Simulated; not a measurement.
# TlNaBr6, PBE0: a self-consistent calculation at fixed positions

Program: an electronic-structure code (development build), plane waves with its own PAW datasets. The cell is a known structure type with other elements put in, at an estimated volume. It was generated, and needn't be a real material.

## Input

Lengths are in Å, energies in eV and positions fractional. Keys for the starting density, mixing and convergence are left out.

```yaml
crystal:
  lattice:
    - [6.954679, 0.0, 0.0]
    - [-3.47734, 6.022933, 0.0]
    - [0.0, -4.015284, 6.427266]
  atoms:
    - { symbol: Tl, position: [0.0, 0.0, 0.0] }
    - { symbol: Na, position: [0.5, 0.0, 0.5] }
    - { symbol: Br, position: [0.399, 0.214, 0.24] }
    - { symbol: Br, position: [0.026, 0.425, 0.24] }
    - { symbol: Br, position: [0.815, 0.841, 0.24] }
    - { symbol: Br, position: [0.601, 0.786, 0.76] }
    - { symbol: Br, position: [0.974, 0.575, 0.76] }
    - { symbol: Br, position: [0.185, 0.159, 0.76] }
kpoints:
  mp_grid: { grid: [2, 2, 2], shift: [0, 0, 0] }
magnetization:
  spin_polarized: false
scf:
  occupations: { method: fermi_dirac }
hamiltonian:
  pseudopotentials: { kind: paw }
  xc: pbe0
basis:
  ecutwfc: 420
```

## Result

The hybrid ran on the mesh above. Its free energy and density were then corrected to a 3×4×3 mesh, by adding the change that a PBE run showed between the two meshes.

- Free energy: -29642.4700 eV per cell, -3705.3088 eV per atom (its zero depends on the PAW datasets)
- Valence electrons: 64
- k-points at the start of the run: 4
- Spin: not polarised

Electrons near each atom are the smooth valence density's integral over a sphere (radii in Å: Tl 1.40, Na 1.40, Br 1.40). The spheres may overlap, only waves up to 11 Å⁻¹ are summed, and the values aren't ionic charges.

| Atom | Electrons |
|---|---|
| Tl 1 | 11.43 |
| Na 2 | 8.10 |
| Br 3 | 6.01 |
| Br 4 | 6.01 |
| Br 5 | 6.01 |
| Br 6 | 6.01 |
| Br 7 | 6.01 |
| Br 8 | 6.01 |

Long-wave Fourier components of the smooth valence density, as its integral over the cell times exp(-iG·r), in electrons:

| h k l | d, Å | Re | Im |
|---|---|---|---|
| 0 0 1 | 6.427 | 5.10 | 0.00 |
| 0 1 -1 | 5.749 | 8.95 | 0.00 |
| 1 0 0 | 5.749 | 8.95 | 0.00 |
| 1 -1 0 | 5.749 | 8.95 | 0.00 |
| 0 1 0 | 5.108 | 16.4 | 0.00 |
| 1 0 -1 | 5.108 | 16.4 | 0.00 |
| 1 -1 1 | 5.108 | 16.4 | 0.00 |
| 1 -1 -1 | 3.764 | 16.9 | 0.00 |
| 0 1 -2 | 3.764 | 16.9 | 0.00 |
| 1 0 1 | 3.764 | 16.9 | 0.00 |
| 1 1 -1 | 3.477 | 5.26 | 0.00 |
| 1 -2 1 | 3.477 | 5.26 | 0.00 |
| 2 -1 0 | 3.477 | 5.26 | 0.00 |
| 1 0 -2 | 3.248 | -3.41 | 0.00 |

This state isn't known to be the ground state.
